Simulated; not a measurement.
# Ag2S4Ni2, r2SCAN +U: a self-consistent calculation at fixed positions

Program: an electronic-structure code (development build), plane waves with its own PAW datasets. The cell is a known structure type with other elements put in, then strained and with its atoms displaced. It was generated, and needn't be a real material.

## Input

Lengths are in Å, energies in eV and positions fractional. Keys for the starting density, mixing and convergence are left out.

```yaml
crystal:
  lattice:
    - [-0.061078, 5.657047, 0.010844]
    - [5.688741, -0.061078, -0.05178]
    - [2.860946, 2.788118, -5.188972]
  atoms:
    - { symbol: Ag, position: [0.993666, 0.955551, 0.014671] }
    - { symbol: Ag, position: [0.74003, 0.242148, 0.506508] }
    - { symbol: S, position: [0.391509, 0.356221, 0.756979] }
    - { symbol: S, position: [0.58453, 0.144466, 0.257565] }
    - { symbol: S, position: [0.871381, 0.836866, 0.715467] }
    - { symbol: S, position: [0.12711, 0.637067, 0.292002] }
    - { symbol: Ni, position: [0.5229, 0.525673, 0.985239] }
    - { symbol: Ni, position: [0.243697, 0.763393, 0.493814] }
kpoints:
  mp_grid: { grid: [4, 4, 4], shift: [0.5, 0.0, 0.5] }
magnetization:
  spin_polarized: true
scf:
  occupations: { method: fermi_dirac }
hamiltonian:
  pseudopotentials: { kind: paw }
  xc: r2scan
  hubbard:
    projectors: all-electron-ortho-atomic
    sites: [{ species: Ni, l: d, u: 6.32, j: 0.82 }]
basis:
  ecutwfc: 500
```

## Result

- Free energy: -30519.3857 eV per cell, -3814.9232 eV per atom (its zero depends on the PAW datasets)
- Energy extrapolated to zero smearing: -30519.3075 eV per cell
- Valence electrons: 98
- k-points at the start of the run: 32
- Spin: collinear
- Total spin moment of the cell: about 2.8 μB

Electrons near each atom are the smooth valence density's integral over a sphere (radii in Å: Ag 1.40, S 1.32, Ni 1.38). The spheres may overlap, only waves up to 11 Å⁻¹ are summed, and the values aren't ionic charges. The spin moments are the program's own, from other spheres that don't overlap.

| Atom | Electrons | Spin moment, μB |
|---|---|---|
| Ag 1 | 18.05 | -0.09 |
| Ag 2 | 18.24 | -0.13 |
| S 3 | 5.37 | -0.15 |
| S 4 | 5.43 | -0.09 |
| S 5 | 5.63 | -0.04 |
| S 6 | 5.56 | -0.09 |
| Ni 7 | 17.41 | 1.64 |
| Ni 8 | 17.65 | 1.57 |

Long-wave Fourier components of the smooth valence density, as its integral over the cell times exp(-iG·r), in electrons:

| h k l | d, Å | Re | Im |
|---|---|---|---|
| 0 0 1 | 5.168 | -2.31 | 0.07 |
| 0 1 1 | 5.021 | -1.29 | 2.15 |
| 1 0 0 | 4.969 | -1.07 | 2.63 |
| 1 0 1 | 4.954 | -3.30 | 0.03 |
| 0 1 0 | 4.945 | 1.38 | 6.87 |
| 1 -1 0 | 4.054 | -0.19 | -8.80 |
| 1 1 1 | 3.968 | -0.47 | -3.45 |
| 1 -1 -1 | 3.214 | 54.1 | -12.2 |
| 1 -1 1 | 3.166 | 53.0 | 10.3 |
| 1 1 2 | 3.163 | 53.4 | -9.26 |
| 1 1 0 | 3.132 | 51.0 | 12.0 |
| 0 1 2 | 2.971 | -0.68 | 0.59 |
| 1 0 -1 | 2.947 | 0.67 | 5.47 |
| 1 0 2 | 2.938 | 3.57 | -3.18 |

This state isn't known to be the ground state.
